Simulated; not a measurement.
# Y4Mo2Si3C2, PBEsol with spin-orbit coupling: a self-consistent calculation at fixed positions

Program: an electronic-structure code (development build), plane waves with its own PAW datasets. The cell is a crystal's, with a point defect. It was generated, and needn't be a real material.

## Input

Lengths are in Å, energies in eV and positions fractional. Keys for the starting density, mixing and convergence are left out.

```yaml
crystal:
  lattice:
    - [7.084484, 0.05385, -0.046548]
    - [0.05385, 7.106424, 0.15212]
    - [-0.028094, 0.091812, 4.236867]
  atoms:
    - { symbol: "Y", position: [0.18696, 0.675531, 0.515607] }
    - { symbol: "Y", position: [0.311222, 0.165424, 0.45778] }
    - { symbol: "Y", position: [0.828687, 0.301014, 0.522307] }
    - { symbol: "Y", position: [0.687467, 0.818952, 0.496806] }
    - { symbol: Mo, position: [0.994591, 0.000275, 0.956932] }
    - { symbol: Mo, position: [0.503204, 0.502526, 0.014293] }
    - { symbol: Si, position: [0.612928, 0.114638, 0.999209] }
    - { symbol: Si, position: [0.874002, 0.622781, 0.019075] }
    - { symbol: Si, position: [0.115615, 0.37618, 0.007857] }
    - { symbol: C, position: [0.997915, 0.016433, 0.506641] }
    - { symbol: C, position: [0.491947, 0.48498, 0.483977] }
kpoints:
  mp_grid: { grid: [3, 3, 4], shift: [0.0, 0.5, 0.5] }
magnetization:
  noncollinear: true
  spin_orbit: true
scf:
  occupations: { method: gaussian, width: 0.0837 }
hamiltonian:
  pseudopotentials: { kind: paw_fr }
  xc: pbesol
basis:
  ecutwfc: 420
```

## Result

- Free energy: -27342.3759 eV per cell, -2485.6705 eV per atom (its zero depends on the PAW datasets)
- Energy extrapolated to zero smearing: -27342.3624 eV per cell
- Valence electrons: 92
- k-points at the start of the run: 18
- Spin: spinor wavefunctions, with every site's spin moment under 0.01 μB

Electrons near each atom are the smooth valence density's integral over a sphere (radii in Å: Y 1.40, Mo 1.40, Si 1.40, C 1.06). The spheres may overlap, only waves up to 11 Å⁻¹ are summed, and the values aren't ionic charges.

| Atom | Electrons |
|---|---|
| Y 1 | 8.88 |
| Y 2 | 8.96 |
| Y 3 | 9.03 |
| Y 4 | 8.94 |
| Mo 5 | 12.81 |
| Mo 6 | 12.66 |
| Si 7 | 3.24 |
| Si 8 | 3.41 |
| Si 9 | 3.41 |
| C 10 | 3.87 |
| C 11 | 3.71 |

Long-wave Fourier components of the smooth valence density, as its integral over the cell times exp(-iG·r), in electrons:

| h k l | d, Å | Re | Im |
|---|---|---|---|
| 0 1 0 | 7.101 | -0.70 | -2.88 |
| 1 0 0 | 7.083 | 3.22 | 2.44 |
| 1 1 0 | 5.054 | 18.1 | 2.01 |
| 1 -1 0 | 4.976 | 20.5 | 2.09 |
| 0 0 1 | 4.234 | -8.37 | 0.96 |
| 0 1 1 | 3.708 | -3.33 | 2.01 |
| 1 0 -1 | 3.656 | 1.71 | -3.13 |
| 1 0 1 | 3.612 | -1.65 | 6.64 |
| 0 1 -1 | 3.569 | -1.28 | -2.90 |
| 0 2 0 | 3.550 | 7.85 | -4.06 |
| 2 0 0 | 3.542 | 7.11 | -0.33 |
| 1 -1 -1 | 3.290 | 15.3 | -0.15 |
| 1 1 1 | 3.280 | 11.9 | 5.50 |
| 1 1 -1 | 3.212 | 12.0 | -2.83 |

This state isn't known to be the ground state.
